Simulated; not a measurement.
# Rh3BLu, r2SCAN: a self-consistent calculation at fixed positions

Program: an electronic-structure code (development build), plane waves with its own PAW datasets. The cell matches entry 1511230 of the Crystallography Open Database, at 1.032 times its volume per atom.

## Input

Lengths are in Å, energies in eV and positions fractional. Keys for the starting density, mixing and convergence are left out.

```yaml
crystal:
  lattice:
    - [4.18140623, 0.0, 0.0]
    - [0.0, 4.18140623, 0.0]
    - [0.0, 0.0, 4.18140623]
  atoms:
    - { symbol: Rh, position: [0.0, 0.5, 0.5] }
    - { symbol: Rh, position: [0.5, 0.0, 0.5] }
    - { symbol: Rh, position: [0.5, 0.5, 0.0] }
    - { symbol: B, position: [0.5, 0.5, 0.5] }
    - { symbol: Lu, position: [0.0, 0.0, 0.0] }
kpoints:
  mp_grid: { grid: [4, 4, 4], shift: [0.5, 0.5, 0.5] }
magnetization:
  spin_polarized: false
scf:
  occupations: { method: fermi_dirac, width: 0.0123 }
  lower_state_search: "off"
hamiltonian:
  pseudopotentials: { kind: paw }
  xc: r2scan
basis:
  ecutwfc: 500
```

## Result

- Free energy: -34150.3320 eV per cell, -6830.0664 eV per atom (its zero depends on the PAW datasets)
- Energy extrapolated to zero smearing: -34150.3290 eV per cell
- Valence electrons: 79
- k-points at the start of the run: 4
- Spin: not polarised

Electrons near each atom are the smooth valence density's integral over a sphere (radii in Å: Rh 1.40, B 1.15, Lu 1.40). The spheres may overlap, only waves up to 11 Å⁻¹ are summed, and the values aren't ionic charges.

| Atom | Electrons |
|---|---|
| Rh 1 | 16.48 |
| Rh 2 | 16.48 |
| Rh 3 | 16.48 |
| B 4 | 3.45 |
| Lu 5 | 22.92 |

Long-wave Fourier components of the smooth valence density, as its integral over the cell times exp(-iG·r), in electrons:

| h k l | d, Å | Re | Im |
|---|---|---|---|
| 0 0 1 | 4.181 | 4.88 | 0.00 |
| 0 1 0 | 4.181 | 4.88 | 0.00 |
| 1 0 0 | 4.181 | 4.88 | 0.00 |
| 0 1 1 | 2.957 | 7.72 | 0.00 |
| 0 1 -1 | 2.957 | 7.72 | 0.00 |
| 1 0 1 | 2.957 | 7.72 | 0.00 |
| 1 0 -1 | 2.957 | 7.72 | 0.00 |
| 1 1 0 | 2.957 | 7.72 | 0.00 |
| 1 -1 0 | 2.957 | 7.72 | 0.00 |
| 1 1 1 | 2.414 | 39.7 | 0.00 |
| 1 1 -1 | 2.414 | 39.7 | 0.00 |
| 1 -1 1 | 2.414 | 39.7 | 0.00 |
| 1 -1 -1 | 2.414 | 39.7 | 0.00 |
| 0 0 2 | 2.091 | 35.0 | 0.00 |

This state isn't known to be the ground state.
